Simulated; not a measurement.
# Cu4Sn2S6, PBEsol: a self-consistent calculation at fixed positions

Program: an electronic-structure code (development build), plane waves with its own PAW datasets. The cell is a slab in vacuum. It was generated, and needn't be a real material.

## Input

Lengths are in Å, energies in eV and positions fractional. Keys for the starting density, mixing and convergence are left out.

```yaml
crystal:
  lattice:
    - [6.534185, 0.0, 0.0]
    - [-3.289532, 5.69978, 0.0]
    - [0.0, 0.0, 16.550364]
  atoms:
    - { symbol: Cu, position: [0.22548, 0.030908, 0.120165] }
    - { symbol: Cu, position: [0.173204, 0.318337, 0.304337] }
    - { symbol: Cu, position: [0.865065, 0.359753, 0.113185] }
    - { symbol: Cu, position: [0.518964, 0.989742, 0.30108] }
    - { symbol: Sn, position: [0.553099, 0.717794, 0.117717] }
    - { symbol: Sn, position: [0.81794, 0.652332, 0.288924] }
    - { symbol: S, position: [0.878166, 0.074702, 0.070065] }
    - { symbol: S, position: [0.263646, 0.038627, 0.261063] }
    - { symbol: S, position: [0.873935, 0.336923, 0.249967] }
    - { symbol: S, position: [0.174353, 0.71503, 0.078069] }
    - { symbol: S, position: [0.552791, 0.353864, 0.07648] }
    - { symbol: S, position: [0.526451, 0.692658, 0.277733] }
kpoints:
  mp_grid: { grid: [3, 3, 1], shift: [0.0, 0.0, 0.0] }
magnetization:
  spin_polarized: false
scf:
  occupations: { method: fermi_dirac }
  lower_state_search: "off"
hamiltonian:
  pseudopotentials: { kind: paw }
  xc: pbesol
basis:
  ecutwfc: 420
```

## Result

- Free energy: -43562.5729 eV per cell, -3630.2144 eV per atom (its zero depends on the PAW datasets)
- Energy extrapolated to zero smearing: -43562.5141 eV per cell
- Valence electrons: 140
- k-points at the start of the run: 5
- Spin: not polarised

Electrons near each atom are the smooth valence density's integral over a sphere (radii in Å: Cu 1.40, Sn 1.40, S 1.32). The spheres may overlap, only waves up to 11 Å⁻¹ are summed, and the values aren't ionic charges.

| Atom | Electrons |
|---|---|
| Cu 1 | 18.88 |
| Cu 2 | 18.53 |
| Cu 3 | 19.26 |
| Cu 4 | 19.19 |
| Sn 5 | 12.27 |
| Sn 6 | 12.58 |
| S 7 | 5.46 |
| S 8 | 5.59 |
| S 9 | 5.46 |
| S 10 | 5.45 |
| S 11 | 5.41 |
| S 12 | 5.90 |

Long-wave Fourier components of the smooth valence density, as its integral over the cell times exp(-iG·r), in electrons:

| h k l | d, Å | Re | Im |
|---|---|---|---|
| 0 0 1 | 16.550 | 36.8 | -108 |
| 0 0 2 | 8.275 | -41.2 | -31.0 |
| 0 1 0 | 5.700 | 8.00 | -12.8 |
| 1 -1 0 | 5.679 | -9.28 | 0.26 |
| 1 0 0 | 5.659 | -1.67 | -3.27 |
| 0 0 3 | 5.517 | 15.0 | -10.1 |
| 0 1 1 | 5.389 | -8.29 | -10.1 |
| 0 1 -1 | 5.389 | 10.7 | 3.11 |
| 1 -1 1 | 5.371 | -4.02 | -2.47 |
| 1 -1 -1 | 5.371 | -7.65 | -14.9 |
| 1 0 1 | 5.355 | 2.34 | 6.12 |
| 1 0 -1 | 5.355 | 9.75 | -0.39 |
| 0 1 2 | 4.694 | -6.18 | 1.20 |
| 0 1 -2 | 4.694 | -0.59 | 3.18 |

This state isn't known to be the ground state.
